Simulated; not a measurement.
# O3Co, r2SCAN with spin-orbit coupling: a self-consistent calculation at fixed positions

Program: an electronic-structure code (development build), plane waves with its own PAW datasets. The cell is a known structure type with other elements put in, then strained and with its atoms displaced. It was generated, and needn't be a real material.

## Input

Lengths are in Å, energies in eV and positions fractional. Keys for the starting density, mixing and convergence are left out.

```yaml
crystal:
  lattice:
    - [0.021554, 2.923093, 0.024545]
    - [2.853805, 0.021554, -0.008894]
    - [1.445439, 1.450911, -2.524234]
  atoms:
    - { symbol: O, position: [0.288959, 0.728738, 0.41482] }
    - { symbol: O, position: [0.688152, 0.23549, 0.53826] }
    - { symbol: Co, position: [0.079923, 0.997304, 0.970698], spin: 3, spin_axis: [0.00737, 0.99994, 0.0084] }
    - { symbol: O, position: [0.504429, 0.441803, 0.009058] }
kpoints:
  mp_grid: { grid: [7, 7, 7], shift: [0.0, 0.0, 0.0] }
magnetization:
  noncollinear: true
  spin_orbit: true
scf:
  occupations: { method: fermi_dirac }
hamiltonian:
  pseudopotentials: { kind: paw_fr }
  xc: r2scan
basis:
  ecutwfc: 500
```

## Result

- Free energy: -6818.3765 eV per cell, -1704.5941 eV per atom (its zero depends on the PAW datasets)
- Energy extrapolated to zero smearing: -6818.3429 eV per cell
- Valence electrons: 35
- k-points at the start of the run: 343
- Spin: spinor wavefunctions
- Total spin moment of the cell: about (0.0, 1.1, 0.0) μB

Electrons near each atom are the smooth valence density's integral over a sphere (radii in Å: O 0.95, Co 1.39). The spheres may overlap, only waves up to 11 Å⁻¹ are summed, and the values aren't ionic charges. The spin moments are the program's own, under a smooth weight round each atom that overlaps its neighbours', so an atom can show some of a neighbour's spin and they needn't add up to the total.

| Atom | Electrons | Spin moment (x, y, z), μB |
|---|---|---|
| O 1 | 5.96 | 0.00, 0.23, 0.00 |
| O 2 | 6.02 | 0.00, 0.30, 0.00 |
| Co 3 | 19.94 | 0.01, 0.83, 0.01 |
| O 4 | 5.83 | 0.00, 0.23, 0.00 |

Long-wave Fourier components of the smooth valence density, as its integral over the cell times exp(-iG·r), in electrons:

| h k l | d, Å | Re | Im |
|---|---|---|---|
| 1 0 0 | 2.550 | 3.80 | -5.56 |
| 0 0 1 | 2.532 | 7.91 | 0.85 |
| 1 0 1 | 2.513 | 6.44 | -3.38 |
| 0 1 1 | 2.493 | 10.3 | 1.86 |
| 0 1 0 | 2.479 | 7.57 | -1.15 |
| 1 1 1 | 2.057 | 6.46 | -4.12 |
| 1 -1 0 | 2.027 | 5.40 | -5.74 |
| 1 1 0 | 1.602 | 12.8 | -2.23 |
| 1 -1 -1 | 1.595 | 11.0 | -6.24 |
| 1 1 2 | 1.591 | 13.0 | 1.29 |
| 1 -1 1 | 1.570 | 13.0 | -2.92 |
| 1 0 -1 | 1.472 | 5.88 | -4.68 |
| 2 0 1 | 1.461 | 9.57 | -4.33 |
| 0 1 2 | 1.457 | 2.28 | 1.08 |

This state isn't known to be the ground state.
